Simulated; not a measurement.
# Ti2O4, a composed functional: a self-consistent calculation at fixed positions

Program: an electronic-structure code (development build), plane waves with its own PAW datasets. The cell is disordered. It was generated, and needn't be a real material.

## Input

Lengths are in Å, energies in eV and positions fractional. Keys for the starting density, mixing and convergence are left out.

```yaml
crystal:
  lattice:
    - [4.493148, 0.268641, -0.51866]
    - [0.641628, 3.994366, 0.987002]
    - [-0.614606, -0.549339, 4.232722]
  atoms:
    - { symbol: Ti, position: [0.117835, 0.448995, 0.365306] }
    - { symbol: Ti, position: [0.594693, 0.092518, 0.990222] }
    - { symbol: O, position: [0.845294, 0.066318, 0.562418] }
    - { symbol: O, position: [0.42181, 0.890955, 0.465454] }
    - { symbol: O, position: [0.570512, 0.57473, 0.25984] }
    - { symbol: O, position: [0.270228, 0.646811, 0.883044] }
kpoints:
  mp_grid: { grid: [4, 5, 5], shift: [0.0, 0.0, 0.5] }
magnetization:
  spin_polarized: false
scf:
  occupations: { method: fermi_dirac }
  lower_state_search: "off"
hamiltonian:
  pseudopotentials: { kind: paw }
  xc: { exchange: r2scan, correlation: pbe }
basis:
  ecutwfc: 500
```

## Result

- Free energy: -7274.6757 eV per cell, -1212.4459 eV per atom (its zero depends on the PAW datasets)
- Energy extrapolated to zero smearing: -7274.5879 eV per cell
- Valence electrons: 48
- k-points at the start of the run: 51
- Spin: not polarised

Electrons near each atom are the smooth valence density's integral over a sphere (radii in Å: Ti 1.40, O 0.95). The spheres may overlap, only waves up to 11 Å⁻¹ are summed, and the values aren't ionic charges.

| Atom | Electrons |
|---|---|
| Ti 1 | 10.38 |
| Ti 2 | 10.34 |
| O 3 | 5.47 |
| O 4 | 5.49 |
| O 5 | 5.52 |
| O 6 | 5.46 |

Long-wave Fourier components of the smooth valence density, as its integral over the cell times exp(-iG·r), in electrons:

| h k l | d, Å | Re | Im |
|---|---|---|---|
| 1 0 0 | 4.272 | -7.68 | -2.11 |
| 0 0 1 | 4.119 | -3.56 | -6.69 |
| 0 1 0 | 4.052 | 0.16 | -0.02 |
| 1 0 -1 | 3.502 | -8.02 | 1.77 |
| 1 1 0 | 3.315 | -0.82 | 7.02 |
| 0 1 1 | 3.121 | 1.02 | 7.60 |
| 1 1 -1 | 2.723 | 6.84 | 1.80 |
| 0 1 -1 | 2.701 | 1.92 | -8.58 |
| 1 -1 0 | 2.669 | -11.9 | 13.4 |
| 1 0 1 | 2.618 | -7.94 | 3.15 |
| 1 -1 -1 | 2.582 | -4.48 | -3.18 |
| 1 1 1 | 2.462 | -2.19 | 12.5 |
| 2 0 -1 | 2.163 | 5.99 | -1.11 |
| 2 0 0 | 2.136 | 1.79 | -6.10 |

This state isn't known to be the ground state.
